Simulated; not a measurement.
# O8Rb4Li2V2, PBE: a self-consistent calculation at fixed positions

Program: an electronic-structure code (development build), plane waves with its own PAW datasets. The cell is disordered. It was generated, and needn't be a real material.

## Input

Lengths are in Å, energies in eV and positions fractional. Keys for the starting density, mixing and convergence are left out.

```yaml
crystal:
  lattice:
    - [6.400069, 1.194149, -1.578009]
    - [-1.156131, 5.743932, -0.820095]
    - [-0.580278, 0.118239, 7.325034]
  atoms:
    - { symbol: O, position: [0.640668, 0.993745, 0.490134] }
    - { symbol: O, position: [0.596704, 0.602223, 0.395636] }
    - { symbol: O, position: [0.46584, 0.826032, 0.2898] }
    - { symbol: O, position: [0.158865, 0.920787, 0.140855] }
    - { symbol: Rb, position: [0.836657, 0.82327, 0.249457] }
    - { symbol: Rb, position: [0.345751, 0.687686, 0.919617] }
    - { symbol: O, position: [0.753221, 0.156478, 0.745659] }
    - { symbol: O, position: [0.215541, 0.058685, 0.366082] }
    - { symbol: Li, position: [0.947526, 0.167769, 0.025907] }
    - { symbol: Li, position: [0.394756, 0.936983, 0.616222] }
    - { symbol: O, position: [0.75292, 0.259495, 0.537631] }
    - { symbol: O, position: [0.072718, 0.355954, 0.863893] }
    - { symbol: Rb, position: [0.451904, 0.224932, 0.177135] }
    - { symbol: Rb, position: [0.80759, 0.722197, 0.756897] }
    - { symbol: V, position: [0.46781, 0.34612, 0.623915] }
    - { symbol: V, position: [0.252658, 0.607145, 0.363701] }
kpoints:
  mp_grid: { grid: [3, 3, 3], shift: [0.5, 0.0, 0.0] }
magnetization:
  spin_polarized: false
scf:
  occupations: { method: fermi_dirac }
  lower_state_search: "off"
hamiltonian:
  pseudopotentials: { kind: paw }
  xc: pbe
basis:
  ecutwfc: 420
```

## Result

- Free energy: -23819.5616 eV per cell, -1488.7226 eV per atom (its zero depends on the PAW datasets)
- Energy extrapolated to zero smearing: -23819.2721 eV per cell
- Valence electrons: 116
- k-points at the start of the run: 14
- Spin: not polarised

Electrons near each atom are the smooth valence density's integral over a sphere (radii in Å: O 0.95, Rb 1.40, Li 1.40, V 1.40). The spheres may overlap, only waves up to 11 Å⁻¹ are summed, and the values aren't ionic charges.

| Atom | Electrons |
|---|---|
| O 1 | 5.47 |
| O 2 | 5.48 |
| O 3 | 5.49 |
| O 4 | 5.51 |
| Rb 5 | 7.57 |
| Rb 6 | 7.56 |
| O 7 | 5.46 |
| O 8 | 5.44 |
| Li 9 | 2.93 |
| Li 10 | 2.97 |
| O 11 | 5.41 |
| O 12 | 5.41 |
| Rb 13 | 7.60 |
| Rb 14 | 7.56 |
| V 15 | 11.85 |
| V 16 | 11.87 |

Long-wave Fourier components of the smooth valence density, as its integral over the cell times exp(-iG·r), in electrons:

| h k l | d, Å | Re | Im |
|---|---|---|---|
| 0 0 1 | 6.954 | -18.9 | -8.90 |
| 1 0 0 | 6.374 | -19.8 | -5.13 |
| 0 1 0 | 5.882 | 1.57 | 3.68 |
| 1 0 -1 | 5.640 | 35.2 | -10.7 |
| 0 1 -1 | 4.747 | -14.5 | 13.2 |
| 1 -1 0 | 4.354 | -0.18 | 5.03 |
| 1 1 0 | 4.291 | 10.5 | 10.2 |
| 0 1 1 | 4.272 | 19.5 | -6.47 |
| 1 1 -1 | 4.229 | 1.18 | -7.15 |
| 1 0 1 | 4.112 | 1.72 | -4.31 |
| 1 -1 -1 | 3.929 | 4.38 | 4.85 |
| 1 0 -2 | 3.544 | -13.1 | -10.4 |
| 1 -1 1 | 3.491 | -2.05 | -1.86 |
| 0 0 2 | 3.477 | -9.85 | 7.93 |

This state isn't known to be the ground state.
